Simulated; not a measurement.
# Se, r2SCAN: a self-consistent calculation at fixed positions

Program: an electronic-structure code (development build), plane waves with its own PAW datasets. The system is an isolated atom, molecule or cluster in a periodic box.

## Input

Lengths are in Å, energies in eV and positions fractional. Keys for the starting density, mixing and convergence are left out.

```yaml
crystal:
  lattice:
    - [10.896896, 0.0, 0.0]
    - [0.0, 9.191693, 0.0]
    - [0.0, 0.0, 9.132738]
  atoms:
    - { symbol: Se, position: [0.63216, 0.805063, 0.850015] }
kpoints:
  mp_grid: { grid: [1, 1, 1], shift: [0.0, 0.0, 0.0] }
magnetization:
  spin_polarized: false
scf:
  occupations: { method: fermi_dirac }
  lower_state_search: "off"
hamiltonian:
  pseudopotentials: { kind: paw }
  xc: r2scan
basis:
  ecutwfc: 500
```

## Result

- Free energy: -5474.6279 eV per cell, -5474.6279 eV per atom (its zero depends on the PAW datasets)
- Energy extrapolated to zero smearing: -5474.4369 eV per cell
- Valence electrons: 16
- k-points at the start of the run: 1
- Spin: not polarised

Electrons near each atom are the smooth valence density's integral over a sphere (radii in Å: Se 1.40). The spheres may overlap, only waves up to 11 Å⁻¹ are summed, and the values aren't ionic charges.

| Atom | Electrons |
|---|---|
| Se 1 | 14.47 |

Long-wave Fourier components of the smooth valence density, as its integral over the cell times exp(-iG·r), in electrons:

| h k l | d, Å | Re | Im |
|---|---|---|---|
| 1 0 0 | 10.897 | -10.4 | 11.4 |
| 0 1 0 | 9.192 | 5.15 | 14.3 |
| 0 0 1 | 9.133 | 8.93 | 12.3 |
| 1 1 0 | 7.026 | -13.6 | -5.64 |
| 1 -1 0 | 7.026 | 6.83 | 13.0 |
| 1 0 1 | 7.000 | -14.6 | -1.64 |
| 1 0 -1 | 7.000 | 2.94 | 14.4 |
| 0 1 1 | 6.479 | -8.12 | 12.0 |
| 0 1 -1 | 6.479 | 13.9 | 4.03 |
| 1 1 1 | 5.569 | -3.24 | -13.6 |
| 1 1 -1 | 5.569 | -11.9 | 7.29 |
| 1 -1 1 | 5.569 | -6.19 | 12.6 |
| 1 -1 -1 | 5.569 | 13.8 | 2.01 |
| 2 0 0 | 5.448 | -1.25 | -13.9 |

This state isn't known to be the ground state.
